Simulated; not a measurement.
# W4B4, a composed functional: a self-consistent calculation at fixed positions

Program: an electronic-structure code (development build), plane waves with its own PAW datasets. The cell is strained, with displaced atoms. It was generated, and needn't be a real material.

## Input

Lengths are in Å, energies in eV and positions fractional. Keys for the starting density, mixing and convergence are left out.

```yaml
crystal:
  lattice:
    - [0.046543, 3.165129, -0.005631]
    - [3.16779, 0.046543, -0.021348]
    - [1.66518, 1.621137, -8.818479]
  atoms:
    - { symbol: W, position: [0.203798, 0.198124, 0.609794] }
    - { symbol: W, position: [0.929497, 0.443673, 0.102119] }
    - { symbol: W, position: [0.554801, 0.070542, 0.879554] }
    - { symbol: W, position: [0.814513, 0.816863, 0.394263] }
    - { symbol: B, position: [0.353901, 0.325613, 0.294942] }
    - { symbol: B, position: [0.100653, 0.573443, 0.806128] }
    - { symbol: B, position: [0.375529, 0.905107, 0.207123] }
    - { symbol: B, position: [0.623223, 0.633229, 0.70531] }
kpoints:
  mp_grid: { grid: [4, 4, 1], shift: [0, 0, 0] }
magnetization:
  spin_polarized: false
scf:
  occupations: { method: fermi_dirac }
hamiltonian:
  pseudopotentials: { kind: paw }
  xc: { exchange: pbesol, correlation: pbesol, exx: { coeff: 0.381 } }
basis:
  ecutwfc: 420
```

## Result

The hybrid ran on the mesh above. Its free energy and density were then corrected to a 6×6×2 mesh, by adding the change that a PBEsol run showed between the two meshes.

- Free energy: -41853.5974 eV per cell, -5231.6997 eV per atom (its zero depends on the PAW datasets)
- Valence electrons: 68
- k-points at the start of the run: 10
- Spin: not polarised

Electrons near each atom are the smooth valence density's integral over a sphere (radii in Å: W 1.40, B 1.15). The spheres may overlap, only waves up to 11 Å⁻¹ are summed, and the values aren't ionic charges.

| Atom | Electrons |
|---|---|
| W 1 | 12.65 |
| W 2 | 12.55 |
| W 3 | 12.82 |
| W 4 | 12.63 |
| B 5 | 3.38 |
| B 6 | 3.42 |
| B 7 | 3.38 |
| B 8 | 3.46 |

Long-wave Fourier components of the smooth valence density, as its integral over the cell times exp(-iG·r), in electrons:

| h k l | d, Å | Re | Im |
|---|---|---|---|
| 0 0 1 | 8.804 | -0.24 | 1.33 |
| 0 0 2 | 4.402 | 0.93 | 0.58 |
| 0 1 1 | 3.124 | 2.73 | 2.00 |
| 1 0 1 | 3.116 | 3.81 | -3.52 |
| 1 0 0 | 3.112 | 3.09 | 3.51 |
| 0 1 0 | 3.109 | 3.59 | -5.00 |
| 0 0 3 | 2.935 | -0.89 | -1.22 |
| 0 1 2 | 2.802 | -9.66 | 10.1 |
| 1 0 2 | 2.789 | -7.00 | -7.60 |
| 1 0 -1 | 2.781 | -8.81 | 10.3 |
| 0 1 -1 | 2.772 | -10.7 | -8.65 |
| 0 1 3 | 2.370 | 9.30 | 9.67 |
| 1 0 3 | 2.357 | 12.6 | -10.9 |
| 1 0 -2 | 2.350 | 11.2 | 9.90 |

This state isn't known to be the ground state.
